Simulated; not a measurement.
# Cs2InNaF6, ωPBEh: a self-consistent calculation at fixed positions

Program: an electronic-structure code (development build), plane waves with its own PAW datasets. The cell is strained, with displaced atoms. It was generated, and needn't be a real material.

## Input

Lengths are in Å, energies in eV and positions fractional. Keys for the starting density, mixing and convergence are left out.

```yaml
crystal:
  lattice:
    - [0.061219, 4.498566, 4.432644]
    - [4.52176, 0.026426, 4.467437]
    - [4.522408, 4.534007, 0.025778]
  atoms:
    - { symbol: Cs, position: [0.248572, 0.242849, 0.240138] }
    - { symbol: Cs, position: [0.764449, 0.741524, 0.77587] }
    - { symbol: In, position: [0.999069, 0.005713, 0.992459] }
    - { symbol: Na, position: [0.521834, 0.49627, 0.478295] }
    - { symbol: F, position: [0.74171, 0.247832, 0.232231] }
    - { symbol: F, position: [0.290579, 0.732401, 0.200471] }
    - { symbol: F, position: [0.223271, 0.763281, 0.755744] }
    - { symbol: F, position: [0.748953, 0.273319, 0.752603] }
    - { symbol: F, position: [0.264749, 0.232074, 0.763365] }
    - { symbol: F, position: [0.779386, 0.776734, 0.236623] }
kpoints:
  mp_grid: { grid: [2, 2, 2], shift: [0, 0, 0] }
magnetization:
  spin_polarized: false
scf:
  occupations: { method: gaussian, width: 0.0112 }
hamiltonian:
  pseudopotentials: { kind: paw }
  xc: wpbeh
basis:
  ecutwfc: 420
```

## Result

The hybrid ran on the mesh above. Its free energy and density were then corrected to a 4×4×4 mesh, by adding the change that a PBE run showed between the two meshes.

- Free energy: -23290.7733 eV per cell, -2329.0773 eV per atom (its zero depends on the PAW datasets)
- Valence electrons: 82
- k-points at the start of the run: 8
- Spin: not polarised

Electrons near each atom are the smooth valence density's integral over a sphere (radii in Å: Cs 1.40, In 1.40, Na 1.40, F 0.96). The spheres may overlap, only waves up to 11 Å⁻¹ are summed, and the values aren't ionic charges.

| Atom | Electrons |
|---|---|
| Cs 1 | 6.70 |
| Cs 2 | 6.71 |
| In 3 | 11.40 |
| Na 4 | 8.37 |
| F 5 | 6.73 |
| F 6 | 6.72 |
| F 7 | 6.72 |
| F 8 | 6.72 |
| F 9 | 6.71 |
| F 10 | 6.76 |

Long-wave Fourier components of the smooth valence density, as its integral over the cell times exp(-iG·r), in electrons:

| h k l | d, Å | Re | Im |
|---|---|---|---|
| 1 1 1 | 5.213 | 4.80 | -0.08 |
| 0 1 0 | 5.173 | 3.08 | -0.59 |
| 0 0 1 | 5.173 | 7.96 | -0.26 |
| 1 0 0 | 5.119 | 2.62 | 1.28 |
| 1 0 1 | 4.503 | 19.2 | 1.28 |
| 0 1 1 | 4.491 | 18.8 | 2.54 |
| 1 1 0 | 4.437 | 19.6 | 0.01 |
| 1 1 2 | 3.202 | 10.4 | -4.28 |
| 1 2 1 | 3.178 | 9.95 | 1.35 |
| 0 1 -1 | 3.164 | 10.1 | 0.60 |
| 1 -1 0 | 3.158 | 10.1 | -3.09 |
| 2 1 1 | 3.157 | 9.99 | 6.15 |
| 1 0 -1 | 3.135 | 8.86 | -4.28 |
| 1 2 2 | 2.726 | 6.10 | -0.96 |

This state isn't known to be the ground state.
